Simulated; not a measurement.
# Zn2O12Rh6Tl2, a composed functional: a self-consistent calculation at fixed positions

Program: an electronic-structure code (development build), plane waves with its own PAW datasets. The cell is disordered. It was generated, and needn't be a real material.

## Input

Lengths are in Å, energies in eV and positions fractional. Keys for the starting density, mixing and convergence are left out.

```yaml
crystal:
  lattice:
    - [6.988592, -1.990505, 0.911836]
    - [0.761716, 6.830939, -1.23606]
    - [0.533944, -0.143052, 7.503128]
  atoms:
    - { symbol: Zn, position: [0.409228, 0.282121, 0.925153] }
    - { symbol: Zn, position: [0.332439, 0.722843, 0.857922] }
    - { symbol: O, position: [0.301401, 0.624817, 0.300765] }
    - { symbol: O, position: [0.554209, 0.677802, 0.37594] }
    - { symbol: O, position: [0.369794, 0.853094, 0.518311] }
    - { symbol: O, position: [0.032106, 0.513485, 0.300042] }
    - { symbol: O, position: [0.625659, 0.947473, 0.796463] }
    - { symbol: O, position: [0.710663, 0.734457, 0.594204] }
    - { symbol: O, position: [0.580707, 0.529845, 0.74653] }
    - { symbol: O, position: [0.593429, 0.619345, 0.01439] }
    - { symbol: O, position: [0.129615, 0.411402, 0.863173] }
    - { symbol: O, position: [0.103945, 0.012651, 0.507398] }
    - { symbol: O, position: [0.205354, 0.21353, 0.229243] }
    - { symbol: O, position: [0.248317, 0.995397, 0.755574] }
    - { symbol: Rh, position: [0.805969, 0.290191, 0.728855] }
    - { symbol: Rh, position: [0.802362, 0.984436, 0.375998] }
    - { symbol: Rh, position: [0.037156, 0.685702, 0.630888] }
    - { symbol: Rh, position: [0.425128, 0.961094, 0.203835] }
    - { symbol: Rh, position: [0.315301, 0.38197, 0.540665] }
    - { symbol: Rh, position: [0.939153, 0.669734, 0.052655] }
    - { symbol: Tl, position: [0.96714, 0.100639, 0.992976] }
    - { symbol: Tl, position: [0.693303, 0.355281, 0.273755] }
kpoints:
  mp_grid: { grid: [3, 3, 3], shift: [0.0, 0.5, 0.5] }
magnetization:
  spin_polarized: false
scf:
  occupations: { method: gaussian, width: 0.1096 }
  lower_state_search: "off"
hamiltonian:
  pseudopotentials: { kind: paw }
  xc: { exchange: r2scan, correlation: pbesol }
basis:
  ecutwfc: 500
```

## Result

- Free energy: -74927.4046 eV per cell, -3405.7911 eV per atom (its zero depends on the PAW datasets)
- Energy extrapolated to zero smearing: -74927.3067 eV per cell
- Valence electrons: 224
- k-points at the start of the run: 14
- Spin: not polarised

Electrons near each atom are the smooth valence density's integral over a sphere (radii in Å: Zn 1.40, O 0.95, Rh 1.40, Tl 1.40). The spheres may overlap, only waves up to 11 Å⁻¹ are summed, and the values aren't ionic charges.

| Atom | Electrons |
|---|---|
| Zn 1 | 10.63 |
| Zn 2 | 10.73 |
| O 3 | 5.22 |
| O 4 | 5.28 |
| O 5 | 5.22 |
| O 6 | 5.31 |
| O 7 | 5.28 |
| O 8 | 5.23 |
| O 9 | 5.31 |
| O 10 | 5.29 |
| O 11 | 5.42 |
| O 12 | 5.26 |
| O 13 | 5.32 |
| O 14 | 5.37 |
| Rh 15 | 15.61 |
| Rh 16 | 15.60 |
| Rh 17 | 15.50 |
| Rh 18 | 15.55 |
| Rh 19 | 15.52 |
| Rh 20 | 15.63 |
| Tl 21 | 11.09 |
| Tl 22 | 11.12 |

Long-wave Fourier components of the smooth valence density, as its integral over the cell times exp(-iG·r), in electrons:

| h k l | d, Å | Re | Im |
|---|---|---|---|
| 0 0 1 | 7.285 | -4.87 | 6.95 |
| 1 0 0 | 7.096 | 1.77 | -4.58 |
| 0 1 0 | 6.780 | -6.05 | 9.76 |
| 1 0 1 | 5.574 | 7.42 | 8.06 |
| 0 1 -1 | 5.404 | -2.99 | 11.0 |
| 1 -1 0 | 5.324 | -5.77 | 1.44 |
| 1 -1 1 | 4.923 | -2.53 | -13.4 |
| 1 0 -1 | 4.702 | -5.67 | -5.47 |
| 0 1 1 | 4.615 | 1.18 | -19.5 |
| 1 1 0 | 4.566 | 1.20 | 6.16 |
| 1 1 1 | 3.874 | -7.52 | 1.55 |
| 1 1 -1 | 3.864 | -4.17 | -25.2 |
| 1 -1 -1 | 3.864 | -7.55 | -9.48 |
| 0 0 2 | 3.642 | -9.63 | 6.24 |

This state isn't known to be the ground state.
